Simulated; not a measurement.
# Zn12Zr4, r2SCAN: a self-consistent calculation at fixed positions

Program: an electronic-structure code (development build), plane waves with its own PAW datasets. The cell is a known structure type with other elements put in, at an estimated volume. It was generated, and needn't be a real material.

## Input

Lengths are in Å, energies in eV and positions fractional. Keys for the starting density, mixing and convergence are left out.

```yaml
crystal:
  lattice:
    - [6.294533, 0.0, 0.0]
    - [0.0, 4.131844, 0.0]
    - [0.0, 0.0, 9.451195]
  atoms:
    - { symbol: Zn, position: [0.216, 0.25, 0.042] }
    - { symbol: Zn, position: [0.284, 0.75, 0.542] }
    - { symbol: Zn, position: [0.716, 0.25, 0.458] }
    - { symbol: Zn, position: [0.784, 0.75, 0.958] }
    - { symbol: Zn, position: [0.961, 0.25, 0.853] }
    - { symbol: Zn, position: [0.539, 0.75, 0.353] }
    - { symbol: Zn, position: [0.461, 0.25, 0.647] }
    - { symbol: Zn, position: [0.039, 0.75, 0.147] }
    - { symbol: Zr, position: [0.279, 0.25, 0.336] }
    - { symbol: Zr, position: [0.221, 0.75, 0.836] }
    - { symbol: Zr, position: [0.779, 0.25, 0.164] }
    - { symbol: Zr, position: [0.721, 0.75, 0.664] }
    - { symbol: Zn, position: [0.535, 0.25, 0.897] }
    - { symbol: Zn, position: [0.965, 0.75, 0.397] }
    - { symbol: Zn, position: [0.035, 0.25, 0.603] }
    - { symbol: Zn, position: [0.465, 0.75, 0.103] }
kpoints:
  mp_grid: { grid: [3, 4, 2], shift: [0.5, 0.0, 0.5] }
magnetization:
  spin_polarized: false
scf:
  occupations: { method: fermi_dirac }
  lower_state_search: "off"
hamiltonian:
  pseudopotentials: { kind: paw }
  xc: r2scan
basis:
  ecutwfc: 500
```

## Result

- Free energy: -56691.9692 eV per cell, -3543.2481 eV per atom (its zero depends on the PAW datasets)
- Energy extrapolated to zero smearing: -56691.8746 eV per cell
- Valence electrons: 192
- k-points at the start of the run: 6
- Spin: not polarised

Electrons near each atom are the smooth valence density's integral over a sphere (radii in Å: Zn 1.40, Zr 1.40). The spheres may overlap, only waves up to 11 Å⁻¹ are summed, and the values aren't ionic charges.

| Atom | Electrons |
|---|---|
| Zn 1 | 11.73 |
| Zn 2 | 11.73 |
| Zn 3 | 11.73 |
| Zn 4 | 11.73 |
| Zn 5 | 11.74 |
| Zn 6 | 11.74 |
| Zn 7 | 11.74 |
| Zn 8 | 11.74 |
| Zr 9 | 10.04 |
| Zr 10 | 10.04 |
| Zr 11 | 10.04 |
| Zr 12 | 10.04 |
| Zn 13 | 11.57 |
| Zn 14 | 11.57 |
| Zn 15 | 11.57 |
| Zn 16 | 11.57 |

Long-wave Fourier components of the smooth valence density, as its integral over the cell times exp(-iG·r), in electrons:

| h k l | d, Å | Re | Im |
|---|---|---|---|
| 1 0 1 | 5.239 | 3.95 | 0.00 |
| 1 0 -1 | 5.239 | 3.95 | 0.00 |
| 0 0 2 | 4.726 | 18.9 | 0.00 |
| 0 1 1 | 3.786 | 17.7 | 0.00 |
| 0 1 -1 | 3.786 | -17.7 | 0.00 |
| 1 0 2 | 3.779 | -9.61 | 0.00 |
| 1 0 -2 | 3.779 | 9.61 | 0.00 |
| 1 1 1 | 3.244 | -9.15 | 0.00 |
| 1 1 -1 | 3.244 | -9.15 | 0.00 |
| 1 -1 1 | 3.244 | 9.15 | 0.00 |
| 1 -1 -1 | 3.244 | 9.15 | 0.00 |
| 2 0 0 | 3.147 | 7.42 | 0.00 |
| 2 0 1 | 2.986 | -0.55 | 0.00 |
| 2 0 -1 | 2.986 | 0.55 | 0.00 |

This state isn't known to be the ground state.
